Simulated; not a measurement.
# O2ClTl, PBE: a self-consistent calculation at fixed positions

Program: an electronic-structure code (development build), plane waves with its own PAW datasets. The cell is a known structure type with other elements put in, then strained and with its atoms displaced. It was generated, and needn't be a real material.

## Input

Lengths are in Å, energies in eV and positions fractional. Keys for the starting density, mixing and convergence are left out.

```yaml
crystal:
  lattice:
    - [1.721617, 2.976998, 0.036274]
    - [-1.736201, 2.985418, 0.009087]
    - [0.049497, -1.944474, 5.636178]
  atoms:
    - { symbol: O, position: [0.229862, 0.275293, 0.74748] }
    - { symbol: O, position: [0.732953, 0.740322, 0.255549] }
    - { symbol: Cl, position: [0.471584, 0.508823, 0.49844] }
    - { symbol: Tl, position: [0.00257, 0.000202, 0.997827] }
kpoints:
  mp_grid: { grid: [6, 6, 3], shift: [0.5, 0.0, 0.5] }
magnetization:
  spin_polarized: false
scf:
  occupations: { method: fermi_dirac }
  lower_state_search: "off"
hamiltonian:
  pseudopotentials: { kind: paw }
  xc: pbe
basis:
  ecutwfc: 420
```

## Result

- Free energy: -13651.8753 eV per cell, -3412.9688 eV per atom (its zero depends on the PAW datasets)
- Energy extrapolated to zero smearing: -13651.8054 eV per cell
- Valence electrons: 32
- k-points at the start of the run: 54
- Spin: not polarised

Electrons near each atom are the smooth valence density's integral over a sphere (radii in Å: O 0.95, Cl 1.28, Tl 1.40). The spheres may overlap, only waves up to 11 Å⁻¹ are summed, and the values aren't ionic charges.

| Atom | Electrons |
|---|---|
| O 1 | 5.38 |
| O 2 | 5.37 |
| Cl 3 | 5.93 |
| Tl 4 | 11.15 |

Long-wave Fourier components of the smooth valence density, as its integral over the cell times exp(-iG·r), in electrons:

| h k l | d, Å | Re | Im |
|---|---|---|---|
| 0 0 1 | 5.650 | 4.51 | 0.09 |
| 1 0 0 | 2.950 | 3.59 | -0.68 |
| 0 1 0 | 2.949 | 2.51 | 0.21 |
| 1 1 -1 | 2.928 | 4.49 | -0.49 |
| 0 1 -1 | 2.831 | 1.24 | 0.03 |
| 1 1 0 | 2.826 | 1.20 | -0.30 |
| 0 0 2 | 2.825 | 1.18 | 0.39 |
| 1 0 -1 | 2.796 | 1.12 | -0.72 |
| 1 0 1 | 2.465 | 15.2 | 1.23 |
| 0 1 1 | 2.440 | 15.0 | -0.47 |
| 1 1 -2 | 2.421 | 15.0 | 0.64 |
| 1 1 1 | 2.256 | 2.31 | -0.31 |
| 0 1 -2 | 2.252 | 3.84 | -0.02 |
| 1 0 -2 | 2.217 | 3.01 | -0.46 |

This state isn't known to be the ground state.
